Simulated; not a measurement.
# Pr2Zn4, a composed functional: a self-consistent calculation at fixed positions

Program: an electronic-structure code (development build), plane waves with its own PAW datasets. The cell is a known structure type with other elements put in, at an estimated volume. It was generated, and needn't be a real material.

## Input

Lengths are in Å, energies in eV and positions fractional. Keys for the starting density, mixing and convergence are left out.

```yaml
crystal:
  lattice:
    - [0.0, 3.952568, 3.952568]
    - [3.952568, 0.0, 3.952568]
    - [3.952568, 3.952568, 0.0]
  atoms:
    - { symbol: Pr, position: [0.0, 0.0, 0.0] }
    - { symbol: Pr, position: [0.25, 0.25, 0.25] }
    - { symbol: Zn, position: [0.625, 0.625, 0.625] }
    - { symbol: Zn, position: [0.125, 0.625, 0.625] }
    - { symbol: Zn, position: [0.625, 0.625, 0.125] }
    - { symbol: Zn, position: [0.625, 0.125, 0.625] }
kpoints:
  mp_grid: { grid: [4, 4, 4], shift: [0.0, 0.0, 0.0] }
magnetization:
  spin_polarized: false
scf:
  occupations: { method: gaussian, width: 0.0697 }
  lower_state_search: standard
hamiltonian:
  pseudopotentials: { kind: paw }
  xc: { exchange: r2scan, correlation: pbesol }
basis:
  ecutwfc: 500
```

## Result

- Free energy: -27239.1503 eV per cell, -4539.8584 eV per atom (its zero depends on the PAW datasets)
- Energy extrapolated to zero smearing: -27239.1224 eV per cell
- Valence electrons: 74
- k-points at the start of the run: 36 (the crystal's symmetry wasn't imposed)
- Spin: not polarised

Electrons near each atom are the smooth valence density's integral over a sphere (radii in Å: Pr 1.40, Zn 1.40). The spheres may overlap, only waves up to 11 Å⁻¹ are summed, and the values aren't ionic charges.

| Atom | Electrons |
|---|---|
| Pr 1 | 10.46 |
| Pr 2 | 10.46 |
| Zn 3 | 11.23 |
| Zn 4 | 11.23 |
| Zn 5 | 11.23 |
| Zn 6 | 11.23 |

Long-wave Fourier components of the smooth valence density, as its integral over the cell times exp(-iG·r), in electrons:

| h k l | d, Å | Re | Im |
|---|---|---|---|
| 0 0 1 | 4.564 | -5.69 | 5.69 |
| 0 1 0 | 4.564 | -5.69 | 5.69 |
| 1 0 0 | 4.564 | -5.69 | 5.69 |
| 1 1 1 | 4.564 | -5.69 | -5.69 |
| 0 1 -1 | 2.795 | 9.85 | 0.00 |
| 1 0 -1 | 2.795 | 9.85 | 0.00 |
| 1 1 2 | 2.795 | 9.85 | 0.00 |
| 1 2 1 | 2.795 | 9.85 | 0.00 |
| 1 -1 0 | 2.795 | 9.85 | 0.00 |
| 2 1 1 | 2.795 | 9.85 | 0.00 |
| 0 1 2 | 2.384 | 14.1 | 14.1 |
| 0 2 1 | 2.384 | 14.1 | 14.1 |
| 1 0 2 | 2.384 | 14.1 | 14.1 |
| 1 2 2 | 2.384 | 14.1 | -14.1 |

This state isn't known to be the ground state.
